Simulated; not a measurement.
# B2N3Rh3Ni2, r2SCAN: a self-consistent calculation at fixed positions

Program: an electronic-structure code (development build), plane waves with its own PAW datasets. The cell is a known structure type with other elements put in, at an estimated volume. It was generated, and needn't be a real material.

## Input

Lengths are in Å, energies in eV and positions fractional. Keys for the starting density, mixing and convergence are left out.

```yaml
crystal:
  lattice:
    - [0.0, 3.05938, 0.0]
    - [3.05938, 0.0, 0.0]
    - [1.52969, 1.52969, -8.662563]
  atoms:
    - { symbol: B, position: [0.19767, 0.19767, 0.60466] }
    - { symbol: B, position: [0.80233, 0.80233, 0.39534] }
    - { symbol: "N", position: [0.11431, 0.11431, 0.77138] }
    - { symbol: "N", position: [0.88569, 0.88569, 0.22862] }
    - { symbol: Rh, position: [0.37306, 0.37306, 0.25388] }
    - { symbol: Rh, position: [0.62694, 0.62694, 0.74612] }
    - { symbol: "N", position: [0.5, 0.5, 0.0] }
    - { symbol: Rh, position: [0.0, 0.0, 0.0] }
    - { symbol: Ni, position: [0.25, 0.75, 0.5] }
    - { symbol: Ni, position: [0.75, 0.25, 0.5] }
kpoints:
  mp_grid: { grid: [6, 6, 2], shift: [0.5, 0.5, 0.0] }
magnetization:
  spin_polarized: false
scf:
  occupations: { method: fermi_dirac, width: 0.0481 }
  lower_state_search: "off"
hamiltonian:
  pseudopotentials: { kind: paw }
  xc: r2scan
basis:
  ecutwfc: 500
```

## Result

- Free energy: -32396.5044 eV per cell, -3239.6504 eV per atom (its zero depends on the PAW datasets)
- Energy extrapolated to zero smearing: -32396.4870 eV per cell
- Valence electrons: 108
- k-points at the start of the run: 24
- Spin: not polarised

Electrons near each atom are the smooth valence density's integral over a sphere (radii in Å: B 1.15, N 1.02, Rh 1.40, Ni 1.38). The spheres may overlap, only waves up to 11 Å⁻¹ are summed, and the values aren't ionic charges.

| Atom | Electrons |
|---|---|
| B 1 | 4.91 |
| B 2 | 4.91 |
| N 3 | 5.25 |
| N 4 | 5.25 |
| Rh 5 | 16.65 |
| Rh 6 | 16.65 |
| N 7 | 4.89 |
| Rh 8 | 16.80 |
| Ni 9 | 20.25 |
| Ni 10 | 20.25 |

Long-wave Fourier components of the smooth valence density, as its integral over the cell times exp(-iG·r), in electrons:

| h k l | d, Å | Re | Im |
|---|---|---|---|
| 0 0 1 | 8.663 | -17.7 | 0.00 |
| 0 0 2 | 4.331 | 15.1 | 0.00 |
| 0 1 0 | 3.013 | -1.68 | 0.00 |
| 0 1 1 | 3.013 | -1.68 | 0.00 |
| 1 0 0 | 3.013 | -1.68 | 0.00 |
| 1 0 1 | 3.013 | -1.68 | 0.00 |
| 0 0 3 | 2.888 | -13.2 | 0.00 |
| 0 1 2 | 2.704 | 15.6 | 0.00 |
| 0 1 -1 | 2.704 | 15.6 | 0.00 |
| 1 0 2 | 2.704 | 15.6 | 0.00 |
| 1 0 -1 | 2.704 | 15.6 | 0.00 |
| 0 1 3 | 2.293 | 13.5 | 0.00 |
| 0 1 -2 | 2.293 | 13.4 | 0.00 |
| 1 0 3 | 2.293 | 13.5 | 0.00 |

This state isn't known to be the ground state.
